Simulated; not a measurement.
# FeSb2F4, a composed functional: a self-consistent calculation at fixed positions

Program: an electronic-structure code (development build), plane waves with its own PAW datasets. The cell is a crystal's, with a point defect. It was generated, and needn't be a real material.

## Input

Lengths are in Å, energies in eV and positions fractional. Keys for the starting density, mixing and convergence are left out.

```yaml
crystal:
  lattice:
    - [3.472169, -0.028678, 0.064863]
    - [-1.76092, 3.076365, -0.031163]
    - [-1.535177, 1.039738, 11.048742]
  atoms:
    - { symbol: Fe, position: [0.447214, 0.622179, 0.296913] }
    - { symbol: Sb, position: [0.55214, 0.431219, 0.706933] }
    - { symbol: F, position: [0.125926, 0.847441, 0.43907] }
    - { symbol: F, position: [0.827517, 0.130289, 0.53627] }
    - { symbol: Sb, position: [0.052552, 0.04762, 0.99336] }
    - { symbol: F, position: [0.315705, 0.733148, 0.841678] }
    - { symbol: F, position: [0.696153, 0.269572, 0.138039] }
kpoints:
  mp_grid: { grid: [5, 4, 1], shift: [0, 0, 0] }
magnetization:
  spin_polarized: false
scf:
  occupations: { method: fermi_dirac }
hamiltonian:
  pseudopotentials: { kind: paw }
  xc: { preset: r2scan0, exx: 0.17 }
total_charge: 1
basis:
  ecutwfc: 500
```

## Result

The hybrid ran on the mesh above. Its free energy and density were then corrected to a 6×6×2 mesh, by adding the change that an r2SCAN run showed between the two meshes.

- Free energy: -20717.3878 eV per cell, -2959.6268 eV per atom (its zero depends on the PAW datasets)
- Valence electrons: 73
- k-points at the start of the run: 11
- Spin: not polarised

Electrons near each atom are the smooth valence density's integral over a sphere (radii in Å: Fe 1.40, Sb 1.40, F 0.96). The spheres may overlap, only waves up to 11 Å⁻¹ are summed, and the values aren't ionic charges.

| Atom | Electrons |
|---|---|
| Fe 1 | 14.36 |
| Sb 2 | 12.47 |
| F 3 | 6.55 |
| F 4 | 6.55 |
| Sb 5 | 12.62 |
| F 6 | 6.71 |
| F 7 | 6.65 |

Long-wave Fourier components of the smooth valence density, as its integral over the cell times exp(-iG·r), in electrons:

| h k l | d, Å | Re | Im |
|---|---|---|---|
| 0 0 1 | 11.075 | 0.88 | -1.00 |
| 0 0 2 | 5.537 | -2.73 | 3.73 |
| 0 0 3 | 3.692 | 8.78 | -1.74 |
| 0 1 0 | 3.048 | -1.96 | 2.06 |
| 1 -1 -1 | 3.019 | -5.58 | -3.05 |
| 0 1 1 | 3.012 | 10.5 | -4.51 |
| 1 -1 0 | 3.008 | 7.74 | 3.82 |
| 1 0 0 | 2.995 | -8.10 | -2.55 |
| 1 0 -1 | 2.933 | 5.38 | -4.33 |
| 0 1 -1 | 2.872 | 0.30 | -4.76 |
| 1 0 1 | 2.850 | 4.30 | -1.45 |
| 1 -1 -2 | 2.826 | 6.55 | -4.27 |
| 1 -1 1 | 2.799 | 9.90 | -0.55 |
| 0 1 2 | 2.782 | 6.02 | -6.50 |

This state isn't known to be the ground state.
